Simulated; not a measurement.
# FCa, r2SCAN: a self-consistent calculation at fixed positions

Program: an electronic-structure code (development build), plane waves with its own PAW datasets. The cell is a crystal's, with a point defect. It was generated, and needn't be a real material.

## Input

Lengths are in Å, energies in eV and positions fractional. Keys for the starting density, mixing and convergence are left out.

```yaml
crystal:
  lattice:
    - [3.544117, 0.059966, 0.074192]
    - [-1.628664, 1.05325, 6.235059]
    - [-1.82399, -3.154082, -0.058433]
  atoms:
    - { symbol: F, position: [0.992132, 0.997894, 0.003858] }
    - { symbol: Ca, position: [0.472694, 0.196056, 0.749097] }
kpoints:
  mp_grid: { grid: [6, 3, 6], shift: [0.5, 0.0, 0.5] }
magnetization:
  spin_polarized: false
scf:
  occupations: { method: fermi_dirac, width: 0.1272 }
  lower_state_search: "off"
hamiltonian:
  pseudopotentials: { kind: paw }
  xc: r2scan
basis:
  ecutwfc: 500
```

## Result

- Free energy: -2633.5235 eV per cell, -1316.7618 eV per atom (its zero depends on the PAW datasets)
- Energy extrapolated to zero smearing: -2633.4973 eV per cell
- Valence electrons: 17
- k-points at the start of the run: 54
- Spin: not polarised

Electrons near each atom are the smooth valence density's integral over a sphere (radii in Å: F 0.96, Ca 1.40). The spheres may overlap, only waves up to 11 Å⁻¹ are summed, and the values aren't ionic charges.

| Atom | Electrons |
|---|---|
| F 1 | 6.71 |
| Ca 2 | 8.35 |

Long-wave Fourier components of the smooth valence density, as its integral over the cell times exp(-iG·r), in electrons:

| h k l | d, Å | Re | Im |
|---|---|---|---|
| 0 1 0 | 6.261 | 9.40 | -7.66 |
| 0 2 0 | 3.130 | 1.08 | -3.48 |
| 1 0 -1 | 3.104 | 4.69 | 6.00 |
| 0 0 1 | 3.074 | 5.57 | 5.50 |
| 1 -1 0 | 2.985 | 4.59 | -5.23 |
| 0 1 -1 | 2.974 | 0.35 | -1.62 |
| 1 -1 -1 | 2.928 | 0.14 | 1.31 |
| 1 0 0 | 2.914 | 0.14 | -0.66 |
| 1 1 -1 | 2.654 | 9.56 | 2.92 |
| 0 1 1 | 2.585 | 9.72 | 1.63 |
| 1 -2 0 | 2.517 | 9.17 | -2.21 |
| 0 2 -1 | 2.416 | 1.91 | 3.78 |
| 1 1 0 | 2.396 | 2.51 | 4.22 |
| 1 -2 -1 | 2.354 | 2.47 | -3.61 |

This state isn't known to be the ground state.
